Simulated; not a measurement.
# Fe2Al4O8, r2SCAN: a self-consistent calculation at fixed positions

Program: an electronic-structure code (development build), plane waves with its own PAW datasets. The cell is strained, with displaced atoms. It was generated, and needn't be a real material.

## Input

Lengths are in Å, energies in eV and positions fractional. Keys for the starting density, mixing and convergence are left out.

```yaml
crystal:
  lattice:
    - [0.021316, 4.079346, 4.168513]
    - [4.065588, 0.072539, 4.11729]
    - [4.10063, 4.063165, 0.037497]
  atoms:
    - { symbol: Fe, position: [0.122959, 0.101174, 0.122075] }
    - { symbol: Fe, position: [0.886978, 0.894321, 0.866661] }
    - { symbol: Al, position: [0.4839, 0.48974, 0.510102] }
    - { symbol: Al, position: [0.011588, 0.503187, 0.502403] }
    - { symbol: Al, position: [0.516984, 0.507836, 0.993744] }
    - { symbol: Al, position: [0.493536, 0.982762, 0.514027] }
    - { symbol: O, position: [0.268003, 0.249699, 0.253497] }
    - { symbol: O, position: [0.314002, 0.707229, 0.730315] }
    - { symbol: O, position: [0.295258, 0.245795, 0.722907] }
    - { symbol: O, position: [0.728354, 0.27675, 0.766372] }
    - { symbol: O, position: [0.715399, 0.263052, 0.259428] }
    - { symbol: O, position: [0.728138, 0.750147, 0.718937] }
    - { symbol: O, position: [0.284352, 0.667338, 0.284753] }
    - { symbol: O, position: [0.76071, 0.740916, 0.289158] }
kpoints:
  mp_grid: { grid: [4, 4, 4], shift: [0.0, 0.0, 0.0] }
magnetization:
  spin_polarized: false
scf:
  occupations: { method: fermi_dirac }
  lower_state_search: "off"
hamiltonian:
  pseudopotentials: { kind: paw }
  xc: r2scan
total_charge: 2
basis:
  ecutwfc: 500
```

## Result

- Free energy: -15711.8231 eV per cell, -1122.2731 eV per atom (its zero depends on the PAW datasets)
- Energy extrapolated to zero smearing: -15711.6707 eV per cell
- Valence electrons: 90
- k-points at the start of the run: 36
- Spin: not polarised

Electrons near each atom are the smooth valence density's integral over a sphere (radii in Å: Fe 1.40, Al 1.40, O 0.95). The spheres may overlap, only waves up to 11 Å⁻¹ are summed, and the values aren't ionic charges.

| Atom | Electrons |
|---|---|
| Fe 1 | 15.64 |
| Fe 2 | 15.71 |
| Al 3 | 4.11 |
| Al 4 | 3.33 |
| Al 5 | 3.73 |
| Al 6 | 3.74 |
| O 7 | 5.70 |
| O 8 | 5.85 |
| O 9 | 5.84 |
| O 10 | 5.81 |
| O 11 | 5.78 |
| O 12 | 5.85 |
| O 13 | 5.92 |
| O 14 | 5.76 |

Long-wave Fourier components of the smooth valence density, as its integral over the cell times exp(-iG·r), in electrons:

| h k l | d, Å | Re | Im |
|---|---|---|---|
| 1 1 1 | 4.758 | -7.91 | -0.53 |
| 1 0 0 | 4.724 | 9.38 | -0.18 |
| 0 0 1 | 4.700 | 11.0 | 0.91 |
| 0 1 0 | 4.646 | 13.1 | -0.34 |
| 1 1 0 | 4.123 | 4.44 | 2.56 |
| 0 1 1 | 4.072 | 2.90 | -1.90 |
| 1 0 1 | 4.034 | 0.99 | -1.66 |
| 2 1 1 | 2.916 | -22.2 | 4.50 |
| 1 0 -1 | 2.903 | 23.1 | 1.40 |
| 1 2 1 | 2.892 | -22.0 | 1.77 |
| 1 1 2 | 2.886 | -22.7 | -0.25 |
| 0 1 -1 | 2.853 | 22.9 | -4.11 |
| 1 -1 0 | 2.846 | 23.9 | 0.39 |
| 2 2 1 | 2.494 | -17.3 | -0.17 |

This state isn't known to be the ground state.
